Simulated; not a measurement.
# Y2Cd2Cl2S4, PBE with spin-orbit coupling: a self-consistent calculation at fixed positions

Program: an electronic-structure code (development build), plane waves with its own PAW datasets. The cell is a known structure type with other elements put in, then strained and with its atoms displaced. It was generated, and needn't be a real material.

## Input

Lengths are in Å, energies in eV and positions fractional. Keys for the starting density, mixing and convergence are left out.

```yaml
crystal:
  lattice:
    - [0.109192, 4.054896, 0.053884]
    - [6.054872, -1.850855, -0.214159]
    - [0.445001, -0.123827, -9.173848]
  atoms:
    - { symbol: "Y", position: [0.319274, 0.524938, 0.310833] }
    - { symbol: "Y", position: [0.678391, 0.473345, 0.698614] }
    - { symbol: Cd, position: [0.990221, 0.013209, 0.498143] }
    - { symbol: Cd, position: [0.988621, 0.009825, 0.022181] }
    - { symbol: Cl, position: [0.626937, 0.309853, 0.090468] }
    - { symbol: Cl, position: [0.308041, 0.728111, 0.932783] }
    - { symbol: S, position: [0.861494, 0.799762, 0.244192] }
    - { symbol: S, position: [0.080764, 0.170881, 0.731982] }
    - { symbol: S, position: [0.382811, 0.736574, 0.557097] }
    - { symbol: S, position: [0.70699, 0.278985, 0.451382] }
kpoints:
  mp_grid: { grid: [5, 3, 2], shift: [0.5, 0.5, 0.5] }
magnetization:
  noncollinear: true
  spin_orbit: true
scf:
  occupations: { method: fermi_dirac }
hamiltonian:
  pseudopotentials: { kind: paw_fr }
  xc: pbe
basis:
  ecutwfc: 420
```

## Result

- Free energy: -29992.8886 eV per cell, -2999.2889 eV per atom (its zero depends on the PAW datasets)
- Energy extrapolated to zero smearing: -29992.8886 eV per cell
- Valence electrons: 100
- k-points at the start of the run: 15
- Spin: spinor wavefunctions, with every site's spin moment under 0.01 μB

Electrons near each atom are the smooth valence density's integral over a sphere (radii in Å: Y 1.40, Cd 1.40, Cl 1.28, S 1.32). The spheres may overlap, only waves up to 11 Å⁻¹ are summed, and the values aren't ionic charges.

| Atom | Electrons |
|---|---|
| Y 1 | 8.87 |
| Y 2 | 8.81 |
| Cd 3 | 18.90 |
| Cd 4 | 18.66 |
| Cl 5 | 6.20 |
| Cl 6 | 6.19 |
| S 7 | 5.52 |
| S 8 | 5.41 |
| S 9 | 5.45 |
| S 10 | 5.55 |

Long-wave Fourier components of the smooth valence density, as its integral over the cell times exp(-iG·r), in electrons:

| h k l | d, Å | Re | Im |
|---|---|---|---|
| 0 0 1 | 9.153 | -6.43 | -3.23 |
| 0 1 0 | 6.086 | 18.0 | -1.83 |
| 0 1 1 | 5.266 | 6.80 | 0.70 |
| 0 1 -1 | 4.890 | 1.12 | 2.65 |
| 0 0 2 | 4.577 | 24.9 | -5.96 |
| 1 0 0 | 3.910 | 22.0 | 3.13 |
| 0 1 2 | 3.807 | 29.9 | -5.30 |
| 1 -1 0 | 3.777 | 28.8 | 4.19 |
| 1 0 -1 | 3.599 | 1.44 | -0.20 |
| 1 0 1 | 3.591 | 0.05 | -2.59 |
| 1 -1 -1 | 3.558 | -5.37 | -0.48 |
| 0 1 -2 | 3.525 | 38.1 | 2.53 |
| 1 -1 1 | 3.428 | 2.12 | -6.05 |
| 0 0 3 | 3.051 | 6.51 | -6.58 |

This state isn't known to be the ground state.
